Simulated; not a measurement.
# Li2AuTlSc2Ag4Ga2, LDA: a self-consistent calculation at fixed positions

Program: an electronic-structure code (development build), plane waves with its own PAW datasets. The cell is a stack of two films. It was generated, and needn't be a real material.

## Input

Lengths are in Å, energies in eV and positions fractional. Keys for the starting density, mixing and convergence are left out.

```yaml
crystal:
  lattice:
    - [4.745459, 0.092372, -0.005686]
    - [2.292733, -3.943236, 0.010004]
    - [-0.014649, -0.038221, 12.001013]
  atoms:
    - { symbol: Li, position: [0.90556, 0.575511, 0.267333] }
    - { symbol: Au, position: [0.210344, 0.930197, 0.121117] }
    - { symbol: Li, position: [0.90892, 0.564661, 0.038305] }
    - { symbol: Tl, position: [0.57199, 0.242747, 0.190337] }
    - { symbol: Sc, position: [0.302513, 0.495872, 0.553845] }
    - { symbol: Sc, position: [0.664947, 0.795428, 0.874367] }
    - { symbol: Ag, position: [0.972275, 0.156019, 0.485529] }
    - { symbol: Ag, position: [0.342021, 0.443799, 0.795794] }
    - { symbol: Ag, position: [0.653318, 0.796559, 0.639577] }
    - { symbol: Ag, position: [0.981653, 0.130925, 0.955264] }
    - { symbol: Ga, position: [0.65307, 0.836549, 0.403241] }
    - { symbol: Ga, position: [0.976042, 0.164057, 0.709294] }
kpoints:
  mp_grid: { grid: [4, 5, 2], shift: [0.0, 0.5, 0.5] }
magnetization:
  spin_polarized: false
scf:
  occupations: { method: fermi_dirac, width: 0.1492 }
  lower_state_search: "off"
hamiltonian:
  pseudopotentials: { kind: paw }
  xc: lda
basis:
  ecutwfc: 420
```

## Result

- Free energy: -65838.5761 eV per cell, -5486.5480 eV per atom (its zero depends on the PAW datasets)
- Energy extrapolated to zero smearing: -65838.3493 eV per cell
- Valence electrons: 162
- k-points at the start of the run: 20
- Spin: not polarised

Electrons near each atom are the smooth valence density's integral over a sphere (radii in Å: Li 1.40, Au 1.40, Tl 1.40, Sc 1.40, Ag 1.40, Ga 1.40). The spheres may overlap, only waves up to 11 Å⁻¹ are summed, and the values aren't ionic charges.

| Atom | Electrons |
|---|---|
| Li 1 | 3.03 |
| Au 2 | 18.10 |
| Li 3 | 3.40 |
| Tl 4 | 11.37 |
| Sc 5 | 9.52 |
| Sc 6 | 9.58 |
| Ag 7 | 18.16 |
| Ag 8 | 18.13 |
| Ag 9 | 18.19 |
| Ag 10 | 18.53 |
| Ga 11 | 11.97 |
| Ga 12 | 11.98 |

Long-wave Fourier components of the smooth valence density, as its integral over the cell times exp(-iG·r), in electrons:

| h k l | d, Å | Re | Im |
|---|---|---|---|
| 0 0 1 | 12.001 | -2.96 | 23.5 |
| 0 0 2 | 6.000 | 7.38 | -11.3 |
| 1 0 0 | 4.149 | 9.93 | 5.90 |
| 1 1 0 | 4.007 | 10.2 | -17.3 |
| 0 0 3 | 4.000 | -17.6 | -7.23 |
| 0 1 0 | 3.987 | 23.3 | -7.96 |
| 1 0 -1 | 3.928 | 6.81 | -16.6 |
| 1 0 1 | 3.915 | 4.66 | -14.8 |
| 1 1 1 | 3.802 | 13.0 | -6.80 |
| 1 1 -1 | 3.800 | 18.5 | 2.01 |
| 0 1 1 | 3.791 | 6.92 | -20.0 |
| 0 1 -1 | 3.776 | 3.57 | 7.07 |
| 1 0 -2 | 3.421 | 36.6 | 1.78 |
| 1 0 2 | 3.404 | 14.9 | 6.79 |

This state isn't known to be the ground state.
